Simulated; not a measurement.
# V2Cl2O2, r2SCAN: a self-consistent calculation at fixed positions

Program: an electronic-structure code (development build), plane waves with its own PAW datasets. The cell matches entry 2106692 of the Crystallography Open Database, at 0.998 times its volume per atom.

## Input

Lengths are in Å, energies in eV and positions fractional. Keys for the starting density, mixing and convergence are left out.

```yaml
crystal:
  lattice:
    - [3.77783944, 0.0, 0.0]
    - [0.0, 3.2981138, 0.0]
    - [0.0, 0.0, 7.90547883]
  atoms:
    - { symbol: V, position: [0.0, 0.5, 0.1148] }
    - { symbol: V, position: [0.5, 0.0, 0.8852] }
    - { symbol: Cl, position: [0.0, 0.0, 0.3279] }
    - { symbol: Cl, position: [0.5, 0.5, 0.6721] }
    - { symbol: O, position: [0.0, 0.0, 0.9542] }
    - { symbol: O, position: [0.5, 0.5, 0.0458] }
kpoints:
  mp_grid: { grid: [5, 6, 3], shift: [0.5, 0.0, 0.5] }
magnetization:
  spin_polarized: true
scf:
  occupations: { method: fermi_dirac }
hamiltonian:
  pseudopotentials: { kind: paw }
  xc: r2scan
basis:
  ecutwfc: 500
```

## Result

- Free energy: -9146.4072 eV per cell, -1524.4012 eV per atom (its zero depends on the PAW datasets)
- Energy extrapolated to zero smearing: -9146.3839 eV per cell
- Valence electrons: 52
- k-points at the start of the run: 24
- Spin: collinear
- Total spin moment of the cell: about 4.0 μB

Electrons near each atom are the smooth valence density's integral over a sphere (radii in Å: V 1.40, Cl 1.28, O 0.95). The spheres may overlap, only waves up to 11 Å⁻¹ are summed, and the values aren't ionic charges. The spin moments are the program's own, from other spheres that don't overlap.

| Atom | Electrons | Spin moment, μB |
|---|---|---|
| V 1 | 12.57 | 1.53 |
| V 2 | 12.57 | 1.53 |
| Cl 3 | 6.29 | 0.00 |
| Cl 4 | 6.29 | 0.00 |
| O 5 | 5.81 | 0.01 |
| O 6 | 5.81 | 0.01 |

Long-wave Fourier components of the smooth valence density, as its integral over the cell times exp(-iG·r), in electrons:

| h k l | d, Å | Re | Im |
|---|---|---|---|
| 0 0 1 | 7.905 | 23.0 | 0.00 |
| 0 0 2 | 3.953 | 5.79 | 0.00 |
| 1 0 1 | 3.409 | 0.00 | -16.3 |
| 1 0 -1 | 3.409 | 0.00 | 16.3 |
| 0 1 1 | 3.044 | 0.00 | 7.12 |
| 0 1 -1 | 3.044 | 0.00 | -7.12 |
| 1 0 2 | 2.731 | 0.00 | -5.82 |
| 1 0 -2 | 2.731 | 0.00 | 5.82 |
| 0 0 3 | 2.635 | 2.59 | 0.00 |
| 0 1 2 | 2.532 | 0.00 | 23.0 |
| 0 1 -2 | 2.532 | 0.00 | -23.0 |
| 1 1 0 | 2.485 | -1.40 | 0.00 |
| 1 -1 0 | 2.485 | -1.40 | 0.00 |
| 1 1 1 | 2.370 | -5.19 | 0.00 |

This state isn't known to be the ground state.
